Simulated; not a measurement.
# Br2K2F8, PBE: a self-consistent calculation at fixed positions

Program: an electronic-structure code (development build), plane waves with its own PAW datasets. The cell is disordered. It was generated, and needn't be a real material.

## Input

Lengths are in Å, energies in eV and positions fractional. Keys for the starting density, mixing and convergence are left out.

```yaml
crystal:
  lattice:
    - [5.750616, 1.105045, -0.0835]
    - [0.238402, 5.792034, -0.486236]
    - [-1.380463, -0.897274, 6.34472]
  atoms:
    - { symbol: Br, position: [0.159345, 0.220662, 0.016586] }
    - { symbol: Br, position: [0.218114, 0.593672, 0.790995] }
    - { symbol: K, position: [0.673404, 0.260876, 0.338741] }
    - { symbol: K, position: [0.253395, 0.83925, 0.34551] }
    - { symbol: F, position: [0.518053, 0.975478, 0.865839] }
    - { symbol: F, position: [0.844766, 0.825055, 0.519186] }
    - { symbol: F, position: [0.894269, 0.545115, 0.138055] }
    - { symbol: F, position: [0.668729, 0.727143, 0.677073] }
    - { symbol: F, position: [0.564936, 0.615128, 0.04972] }
    - { symbol: F, position: [0.127202, 0.401136, 0.387227] }
    - { symbol: F, position: [0.795385, 0.345053, 0.802489] }
    - { symbol: F, position: [0.004459, 0.068768, 0.682144] }
kpoints:
  mp_grid: { grid: [3, 3, 3], shift: [0.5, 0.0, 0.0] }
magnetization:
  spin_polarized: false
scf:
  occupations: { method: fermi_dirac, width: 0.0747 }
  lower_state_search: "off"
hamiltonian:
  pseudopotentials: { kind: paw }
  xc: pbe
basis:
  ecutwfc: 420
```

## Result

- Free energy: -15093.5021 eV per cell, -1257.7918 eV per atom (its zero depends on the PAW datasets)
- Energy extrapolated to zero smearing: -15093.3984 eV per cell
- Valence electrons: 88
- k-points at the start of the run: 14
- Spin: not polarised

Electrons near each atom are the smooth valence density's integral over a sphere (radii in Å: Br 1.40, K 1.40, F 0.96). The spheres may overlap, only waves up to 11 Å⁻¹ are summed, and the values aren't ionic charges.

| Atom | Electrons |
|---|---|
| Br 1 | 5.71 |
| Br 2 | 5.68 |
| K 3 | 7.80 |
| K 4 | 7.81 |
| F 5 | 6.46 |
| F 6 | 6.49 |
| F 7 | 6.51 |
| F 8 | 6.44 |
| F 9 | 6.49 |
| F 10 | 6.55 |
| F 11 | 6.49 |
| F 12 | 6.51 |

Long-wave Fourier components of the smooth valence density, as its integral over the cell times exp(-iG·r), in electrons:

| h k l | d, Å | Re | Im |
|---|---|---|---|
| 0 0 1 | 6.250 | -1.41 | 4.96 |
| 1 0 0 | 5.579 | 6.35 | 9.52 |
| 0 1 0 | 5.570 | -5.90 | 4.23 |
| 1 0 -1 | 4.665 | -2.28 | 0.12 |
| 0 1 -1 | 4.587 | -4.85 | -12.9 |
| 1 1 0 | 4.364 | -4.06 | -12.7 |
| 1 1 -1 | 4.224 | -7.53 | -12.5 |
| 0 1 1 | 3.831 | -10.4 | 6.05 |
| 1 0 1 | 3.793 | -17.0 | -1.77 |
| 1 -1 0 | 3.623 | -2.63 | 4.11 |
| 1 1 1 | 3.159 | -0.93 | -11.4 |
| 1 -1 -1 | 3.157 | 4.38 | -9.07 |
| 0 0 2 | 3.125 | -6.05 | 6.35 |
| 1 -1 1 | 3.112 | -13.3 | 5.74 |

This state isn't known to be the ground state.
